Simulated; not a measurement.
# Cs2SnNaF6, PBE with spin-orbit coupling: a self-consistent calculation at fixed positions

Program: an electronic-structure code (development build), plane waves with its own PAW datasets. The cell is a known structure type with other elements put in, then strained and with its atoms displaced. It was generated, and needn't be a real material.

## Input

Lengths are in Å, energies in eV and positions fractional. Keys for the starting density, mixing and convergence are left out.

```yaml
crystal:
  lattice:
    - [0.042277, 4.324714, 4.499869]
    - [4.62593, 0.083646, 4.4585]
    - [4.653519, 4.310934, 0.056057]
  atoms:
    - { symbol: Cs, position: [0.28267, 0.241435, 0.260478] }
    - { symbol: Cs, position: [0.749879, 0.756816, 0.719587] }
    - { symbol: Sn, position: [0.017167, 0.96839, 0.990342] }
    - { symbol: Na, position: [0.539696, 0.495579, 0.49137] }
    - { symbol: F, position: [0.77799, 0.237812, 0.193485] }
    - { symbol: F, position: [0.214083, 0.790908, 0.22742] }
    - { symbol: F, position: [0.240159, 0.762924, 0.807318] }
    - { symbol: F, position: [0.764223, 0.233282, 0.78234] }
    - { symbol: F, position: [0.19435, 0.269327, 0.724377] }
    - { symbol: F, position: [0.766191, 0.752341, 0.229036] }
kpoints:
  mp_grid: { grid: [4, 4, 4], shift: [0.0, 0.5, 0.0] }
magnetization:
  noncollinear: true
  spin_orbit: true
scf:
  occupations: { method: fermi_dirac, width: 0.0276 }
hamiltonian:
  pseudopotentials: { kind: paw_fr }
  xc: pbe
basis:
  ecutwfc: 420
```

## Result

- Free energy: -23719.9319 eV per cell, -2371.9932 eV per atom (its zero depends on the PAW datasets)
- Energy extrapolated to zero smearing: -23719.9270 eV per cell
- Valence electrons: 83
- k-points at the start of the run: 32
- Spin: spinor wavefunctions, with every site's spin moment under 0.01 μB

Electrons near each atom are the smooth valence density's integral over a sphere (radii in Å: Cs 1.40, Sn 1.40, Na 1.40, F 0.96). The spheres may overlap, only waves up to 11 Å⁻¹ are summed, and the values aren't ionic charges.

| Atom | Electrons |
|---|---|
| Cs 1 | 6.73 |
| Cs 2 | 6.72 |
| Sn 3 | 13.18 |
| Na 4 | 8.35 |
| F 5 | 6.70 |
| F 6 | 6.78 |
| F 7 | 6.83 |
| F 8 | 6.75 |
| F 9 | 6.70 |
| F 10 | 6.73 |

Long-wave Fourier components of the smooth valence density, as its integral over the cell times exp(-iG·r), in electrons:

| h k l | d, Å | Re | Im |
|---|---|---|---|
| 1 1 1 | 5.201 | 13.9 | 2.97 |
| 1 0 0 | 5.136 | 8.71 | 1.38 |
| 0 0 1 | 5.111 | 8.33 | -0.02 |
| 0 1 0 | 5.068 | 6.21 | 1.67 |
| 0 1 1 | 4.618 | 20.9 | 2.24 |
| 1 1 0 | 4.450 | 20.0 | -1.27 |
| 1 0 1 | 4.275 | 19.8 | 0.59 |
| 1 2 1 | 3.209 | 11.1 | -0.39 |
| 1 0 -1 | 3.200 | 11.6 | -2.62 |
| 1 1 2 | 3.162 | 12.2 | 6.29 |
| 2 1 1 | 3.118 | 11.1 | -8.15 |
| 1 -1 0 | 3.113 | 9.89 | -3.87 |
| 0 1 -1 | 3.049 | 10.3 | 3.43 |
| 1 2 2 | 2.776 | -5.03 | 4.27 |

This state isn't known to be the ground state.
